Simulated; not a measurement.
# O7Be4Te, r2SCAN: a self-consistent calculation at fixed positions

Program: an electronic-structure code (development build), plane waves with its own PAW datasets. The cell matches entry 2106455 of the Crystallography Open Database, at 0.978 times its volume per atom.

## Input

Lengths are in Å, energies in eV and positions fractional. Keys for the starting density, mixing and convergence are left out.

```yaml
crystal:
  lattice:
    - [0.0, 3.760993, 3.760993]
    - [3.760993, 0.0, 3.760993]
    - [3.760993, 3.760993, 0.0]
  atoms:
    - { symbol: O, position: [0.75, 0.75, 0.75] }
    - { symbol: O, position: [0.7468, 0.2532, 0.2532] }
    - { symbol: O, position: [0.7468, 0.2532, 0.7468] }
    - { symbol: O, position: [0.2532, 0.7468, 0.7468] }
    - { symbol: O, position: [0.2532, 0.7468, 0.2532] }
    - { symbol: O, position: [0.7468, 0.7468, 0.2532] }
    - { symbol: O, position: [0.2532, 0.2532, 0.7468] }
    - { symbol: Be, position: [0.627, 0.627, 0.627] }
    - { symbol: Be, position: [0.119, 0.627, 0.627] }
    - { symbol: Be, position: [0.627, 0.627, 0.119] }
    - { symbol: Be, position: [0.627, 0.119, 0.627] }
    - { symbol: Te, position: [0.0, 0.0, 0.0] }
kpoints:
  mp_grid: { grid: [4, 4, 4], shift: [0.0, 0.0, 0.0] }
magnetization:
  spin_polarized: false
scf:
  occupations: { method: cold, width: 0.0548 }
  lower_state_search: "off"
hamiltonian:
  pseudopotentials: { kind: paw }
  xc: r2scan
basis:
  ecutwfc: 500
```

## Result

- Free energy: -11358.3085 eV per cell, -946.5257 eV per atom (its zero depends on the PAW datasets)
- Energy extrapolated to zero smearing: -11358.3085 eV per cell
- Valence electrons: 66
- k-points at the start of the run: 8
- Spin: not polarised

Electrons near each atom are the smooth valence density's integral over a sphere (radii in Å: O 0.95, Be 1.31, Te 1.40). The spheres may overlap, only waves up to 11 Å⁻¹ are summed, and the values aren't ionic charges.

| Atom | Electrons |
|---|---|
| O 1 | 6.03 |
| O 2 | 5.94 |
| O 3 | 5.94 |
| O 4 | 5.94 |
| O 5 | 5.94 |
| O 6 | 5.94 |
| O 7 | 5.94 |
| Be 8 | 4.74 |
| Be 9 | 4.74 |
| Be 10 | 4.74 |
| Be 11 | 4.74 |
| Te 12 | 15.45 |

Long-wave Fourier components of the smooth valence density, as the integral over the cell of the density times exp(-iG·r), in electrons:

| h k l | d, Å | Re | Im |
|---|---|---|---|
| 0 0 1 | 4.343 | 9.63 | 6.69 |
| 0 1 0 | 4.343 | 9.63 | 6.69 |
| 1 0 0 | 4.343 | 9.63 | 6.69 |
| 1 1 1 | 4.343 | 9.63 | -6.69 |
| 0 1 1 | 3.761 | 15.5 | 0.00 |
| 1 0 1 | 3.761 | 15.5 | 0.00 |
| 1 1 0 | 3.761 | 15.5 | 0.00 |
| 0 1 -1 | 2.659 | 3.97 | 0.00 |
| 1 0 -1 | 2.659 | 3.97 | 0.00 |
| 1 1 2 | 2.659 | 3.97 | 0.00 |
| 1 2 1 | 2.659 | 3.97 | 0.00 |
| 1 -1 0 | 2.659 | 3.97 | 0.00 |
| 2 1 1 | 2.659 | 3.97 | 0.00 |
| 0 1 2 | 2.268 | 7.54 | -3.43 |

This state isn't known to be the ground state.
